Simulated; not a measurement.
# O6La2Co2, PBE +U: a self-consistent calculation at fixed positions

Program: an electronic-structure code (development build), plane waves with its own PAW datasets. The cell matches entry 1533633 of the Crystallography Open Database, at 0.987 times its volume per atom.

## Input

Lengths are in Å, energies in eV and positions fractional. Keys for the starting density, mixing and convergence are left out.

```yaml
crystal:
  lattice:
    - [-2.73906889, 2.70413951, 3.79886893]
    - [2.59901282, -2.70413951, 3.79886893]
    - [2.73906889, 2.70413951, -3.79886893]
  atoms:
    - { symbol: O, position: [0.6932, 0.25, 0.9432] }
    - { symbol: O, position: [0.3068, 0.75, 0.0568] }
    - { symbol: La, position: [0.25019, 0.25, 0.50019] }
    - { symbol: La, position: [0.74981, 0.75, 0.49981] }
    - { symbol: O, position: [0.2625, 0.2534, 0.0573] }
    - { symbol: O, position: [0.8039, 0.2466, 0.5091] }
    - { symbol: O, position: [0.7375, 0.7466, 0.9427] }
    - { symbol: O, position: [0.1961, 0.7534, 0.4909] }
    - { symbol: Co, position: [0.5, 0.0, 0.0], spin: 3.0 }
    - { symbol: Co, position: [0.0, 0.5, 0.0], spin: 3.0 }
  symmetry: { detect: false, time_reversal: true }
kpoints:
  mp_grid: { grid: [4, 4, 5], shift: [0.0, 0.0, 0.5] }
magnetization:
  spin_polarized: true
scf:
  occupations: { method: fermi_dirac, width: 0.0953 }
  lower_state_search: "off"
hamiltonian:
  pseudopotentials: { kind: paw }
  xc: pbe
  hubbard:
    projectors: all-electron-ortho-atomic
    sites: [{ species: Co, l: d, u_eff: 2.56 }]
basis:
  ecutwfc: 420
```

## Result

- Free energy: -26161.5564 eV per cell, -2616.1556 eV per atom (its zero depends on the PAW datasets)
- Energy extrapolated to zero smearing: -26161.5544 eV per cell
- Valence electrons: 92
- k-points at the start of the run: 42
- Spin: collinear
- Total spin moment of the cell: about 0.0 μB

Electrons near each atom are the smooth valence density's integral over a sphere (radii in Å: O 0.95, La 1.40, Co 1.39). The spheres may overlap, only waves up to 11 Å⁻¹ are summed, and the values aren't ionic charges. The spin moments are the program's own, from other spheres that don't overlap.

| Atom | Electrons | Spin moment, μB |
|---|---|---|
| O 1 | 5.72 | 0.00 |
| O 2 | 5.72 | 0.00 |
| La 3 | 8.27 | 0.00 |
| La 4 | 8.27 | 0.00 |
| O 5 | 5.72 | 0.00 |
| O 6 | 5.72 | -0.01 |
| O 7 | 5.72 | 0.00 |
| O 8 | 5.72 | -0.01 |
| Co 9 | 17.80 | 0.02 |
| Co 10 | 17.80 | 0.02 |

Long-wave Fourier components of the smooth valence density, as the integral over the cell of the density times exp(-iG·r), in electrons:

| h k l | d, Å | Re | Im |
|---|---|---|---|
| 0 1 -1 | 4.406 | -1.04 | 0.00 |
| 1 0 0 | 4.406 | -1.04 | 0.00 |
| 1 1 -1 | 3.799 | -25.6 | 0.00 |
| 1 -1 0 | 3.799 | -25.0 | 0.00 |
| 0 0 1 | 3.799 | 25.0 | 0.00 |
| 1 -1 1 | 2.704 | -21.2 | 0.00 |
| 1 1 -2 | 2.704 | -20.9 | 0.00 |
| 2 0 -1 | 2.704 | 20.9 | 0.00 |
| 0 2 -1 | 2.669 | 22.4 | 0.00 |
| 1 1 0 | 2.669 | -22.4 | 0.00 |
| 1 -1 -1 | 2.669 | -22.3 | 0.00 |
| 0 1 -2 | 2.305 | 0.93 | 0.00 |
| 2 -1 0 | 2.305 | -0.93 | 0.00 |
| 1 0 1 | 2.294 | -10.6 | 0.00 |

This state isn't known to be the ground state.
